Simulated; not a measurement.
# Cm, PBE: a self-consistent calculation at fixed positions

Program: an electronic-structure code (development build), plane waves with its own PAW datasets. The system is an isolated atom, molecule or cluster in a periodic box.

## Input

Lengths are in Å, energies in eV and positions fractional. Keys for the starting density, mixing and convergence are left out.

```yaml
crystal:
  lattice:
    - [9.719517, 0.0, 0.0]
    - [0.0, 8.70628, 0.0]
    - [0.0, 0.0, 5.349169]
  atoms:
    - { symbol: Cm, position: [0.47295, 0.877376, 0.489071] }
kpoints:
  mp_grid: { grid: [1, 1, 1], shift: [0.0, 0.0, 0.0] }
magnetization:
  spin_polarized: false
scf:
  occupations: { method: fermi_dirac }
  lower_state_search: "off"
hamiltonian:
  pseudopotentials: { kind: paw }
  xc: pbe
basis:
  ecutwfc: 420
```

## Result

- Free energy: -16188.0043 eV per cell, -16188.0043 eV per atom (its zero depends on the PAW datasets)
- Energy extrapolated to zero smearing: -16187.5288 eV per cell
- Valence electrons: 18
- k-points at the start of the run: 1
- Spin: not polarised

Electrons near each atom are the smooth valence density's integral over a sphere (radii in Å: Cm 1.40). The spheres may overlap, only waves up to 11 Å⁻¹ are summed, and the values aren't ionic charges.

| Atom | Electrons |
|---|---|
| Cm 1 | 15.41 |

Long-wave Fourier components of the smooth valence density, as its integral over the cell times exp(-iG·r), in electrons:

| h k l | d, Å | Re | Im |
|---|---|---|---|
| 1 0 0 | 9.720 | -16.4 | -2.82 |
| 0 1 0 | 8.706 | 11.7 | 11.4 |
| 1 1 0 | 6.485 | -9.00 | -12.3 |
| 1 -1 0 | 6.485 | -12.6 | 8.63 |
| 0 0 1 | 5.349 | -13.9 | -0.95 |
| 2 0 0 | 4.860 | 12.9 | 4.58 |
| 1 0 1 | 4.686 | 12.8 | 3.12 |
| 1 0 -1 | 4.686 | 13.1 | 1.33 |
| 0 1 1 | 4.558 | -8.70 | -9.69 |
| 0 1 -1 | 4.558 | -9.95 | -8.40 |
| 0 2 0 | 4.353 | 0.39 | 13.0 |
| 2 1 0 | 4.243 | 5.68 | 11.5 |
| 2 -1 0 | 4.243 | 11.6 | -5.34 |
| 1 1 1 | 4.127 | 6.59 | 10.5 |

This state isn't known to be the ground state.
